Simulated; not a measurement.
# CsCd4As3, a composed functional: a self-consistent calculation at fixed positions

Program: an electronic-structure code (development build), plane waves with its own PAW datasets. The cell matches entry 4326065 of the Crystallography Open Database, at 0.994 times its volume per atom.

## Input

Lengths are in Å, energies in eV and positions fractional. Keys for the starting density, mixing and convergence are left out.

```yaml
crystal:
  lattice:
    - [4.48998761, 0.0, 0.0]
    - [0.0, 4.48998761, 0.0]
    - [0.0, 0.0, 10.7653915]
  atoms:
    - { symbol: Cs, position: [0.0, 0.0, 0.5] }
    - { symbol: Cd, position: [0.0, 0.5, 0.16323] }
    - { symbol: Cd, position: [0.5, 0.0, 0.16323] }
    - { symbol: Cd, position: [0.0, 0.5, 0.83677] }
    - { symbol: Cd, position: [0.5, 0.0, 0.83677] }
    - { symbol: As, position: [0.5, 0.5, 0.3015] }
    - { symbol: As, position: [0.5, 0.5, 0.6985] }
    - { symbol: As, position: [0.0, 0.0, 0.0] }
kpoints:
  mp_grid: { grid: [4, 4, 2], shift: [0.5, 0.5, 0.5] }
magnetization:
  spin_polarized: false
scf:
  occupations: { method: gaussian, width: 0.032 }
  lower_state_search: "off"
hamiltonian:
  pseudopotentials: { kind: paw }
  xc:
    exchange: { pbe: { weight: 1.0, kappa: 0.97, mu: 0.1947 } }
    correlation: pbesol
basis:
  ecutwfc: 420
```

## Result

- Free energy: -53200.0211 eV per cell, -6650.0026 eV per atom (its zero depends on the PAW datasets)
- Energy extrapolated to zero smearing: -53200.0211 eV per cell
- Valence electrons: 134
- k-points at the start of the run: 3
- Spin: not polarised

Electrons near each atom are the smooth valence density's integral over a sphere (radii in Å: Cs 1.40, Cd 1.40, As 1.40). The spheres may overlap, only waves up to 11 Å⁻¹ are summed, and the values aren't ionic charges.

| Atom | Electrons |
|---|---|
| Cs 1 | 6.69 |
| Cd 2 | 18.76 |
| Cd 3 | 18.76 |
| Cd 4 | 18.76 |
| Cd 5 | 18.76 |
| As 6 | 14.05 |
| As 7 | 14.05 |
| As 8 | 14.08 |

Long-wave Fourier components of the smooth valence density, as its integral over the cell times exp(-iG·r), in electrons:

| h k l | d, Å | Re | Im |
|---|---|---|---|
| 0 0 1 | 10.765 | 37.1 | 0.00 |
| 0 0 2 | 5.383 | -33.9 | 0.00 |
| 0 1 0 | 4.490 | -7.25 | 0.00 |
| 1 0 0 | 4.490 | -7.25 | 0.00 |
| 0 1 1 | 4.144 | 14.8 | 0.00 |
| 0 1 -1 | 4.144 | 14.8 | 0.00 |
| 1 0 1 | 4.144 | 14.8 | 0.00 |
| 1 0 -1 | 4.144 | 14.8 | 0.00 |
| 0 0 3 | 3.588 | -33.9 | 0.00 |
| 0 1 2 | 3.448 | 32.3 | 0.00 |
| 0 1 -2 | 3.448 | 32.3 | 0.00 |
| 1 0 2 | 3.448 | 32.3 | 0.00 |
| 1 0 -2 | 3.448 | 32.3 | 0.00 |
| 1 1 0 | 3.175 | -21.1 | 0.00 |

This state isn't known to be the ground state.
